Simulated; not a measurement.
# Pd4Ti3Ge3O2Ag2, a composed functional: a self-consistent calculation at fixed positions

Program: an electronic-structure code (development build), plane waves with its own PAW datasets. The cell is a stack of two films. It was generated, and needn't be a real material.

## Input

Lengths are in Å, energies in eV and positions fractional. Keys for the starting density, mixing and convergence are left out.

```yaml
crystal:
  lattice:
    - [5.734092, -0.03949, 0.032537]
    - [-2.90559, 5.450097, -0.044759]
    - [0.04278, -0.03838, 7.553871]
  atoms:
    - { symbol: Pd, position: [0.248238, 0.244629, 0.462014], spin: 1.0 }
    - { symbol: Pd, position: [0.759393, 0.029825, 0.479484], spin: 1.0 }
    - { symbol: Pd, position: [0.999905, 0.476682, 0.470836], spin: 1.0 }
    - { symbol: Ti, position: [0.599124, 0.246451, 0.174367], spin: 1.0 }
    - { symbol: Ti, position: [0.421591, 0.647792, 0.148232], spin: 1.0 }
    - { symbol: Ti, position: [0.003364, 0.852646, 0.132072], spin: 1.0 }
    - { symbol: Ge, position: [0.328222, 0.891862, 0.461318], spin: 0.0 }
    - { symbol: Ge, position: [0.67001, 0.583461, 0.480648], spin: 0.0 }
    - { symbol: Ge, position: [0.007938, 0.248965, 0.171857], spin: 0.0 }
    - { symbol: Pd, position: [0.206096, 0.191169, 0.740379], spin: 1.0 }
    - { symbol: O, position: [0.395617, 0.525339, 0.827426], spin: 0.0 }
    - { symbol: O, position: [0.153674, 0.021043, 0.92631], spin: 0.0 }
    - { symbol: Ag, position: [0.88984, 0.553465, 0.8392], spin: 0.0 }
    - { symbol: Ag, position: [0.666403, 0.049174, 0.912877], spin: 0.0 }
kpoints:
  mp_grid: { grid: [4, 4, 3], shift: [0.5, 0.0, 0.0] }
magnetization:
  spin_polarized: true
scf:
  occupations: { method: fermi_dirac }
hamiltonian:
  pseudopotentials: { kind: paw }
  xc: { exchange: { rpbe: 0.52, b88: 0.48 }, correlation: pbe }
basis:
  ecutwfc: 420
```

## Result

- Free energy: -64700.5870 eV per cell, -4621.4705 eV per atom (its zero depends on the PAW datasets)
- Energy extrapolated to zero smearing: -64700.4009 eV per cell
- Valence electrons: 200
- k-points at the start of the run: 24
- Spin: collinear, with every site's spin moment under 0.01 μB

Electrons near each atom are the smooth valence density's integral over a sphere (radii in Å: Pd 1.40, Ti 1.40, Ge 1.40, O 0.95, Ag 1.40). The spheres may overlap, only waves up to 11 Å⁻¹ are summed, and the values aren't ionic charges.

| Atom | Electrons |
|---|---|
| Pd 1 | 18.10 |
| Pd 2 | 17.67 |
| Pd 3 | 17.72 |
| Ti 4 | 10.90 |
| Ti 5 | 10.68 |
| Ti 6 | 11.19 |
| Ge 7 | 13.32 |
| Ge 8 | 13.14 |
| Ge 9 | 13.35 |
| Pd 10 | 18.43 |
| O 11 | 5.48 |
| O 12 | 5.85 |
| Ag 13 | 17.93 |
| Ag 14 | 18.13 |

Long-wave Fourier components of the smooth valence density, as its integral over the cell times exp(-iG·r), in electrons:

| h k l | d, Å | Re | Im |
|---|---|---|---|
| 0 0 1 | 7.553 | -18.5 | -3.34 |
| 0 1 0 | 5.430 | 5.33 | -27.1 |
| 1 -1 0 | 5.099 | 1.34 | 7.68 |
| 1 0 0 | 5.041 | 17.4 | 2.33 |
| 0 1 -1 | 4.430 | 5.58 | 7.21 |
| 0 1 1 | 4.388 | 10.3 | 3.08 |
| 1 -1 1 | 4.256 | 5.71 | 3.33 |
| 1 0 1 | 4.203 | 0.31 | 14.0 |
| 1 -1 -1 | 4.198 | -16.5 | -9.27 |
| 1 0 -1 | 4.183 | -1.95 | 8.13 |
| 0 0 2 | 3.777 | 30.7 | 21.9 |
| 0 1 -2 | 3.115 | 13.8 | 10.9 |
| 0 1 2 | 3.086 | 9.96 | 9.28 |
| 1 -2 0 | 3.080 | -14.7 | 28.1 |

This state isn't known to be the ground state.
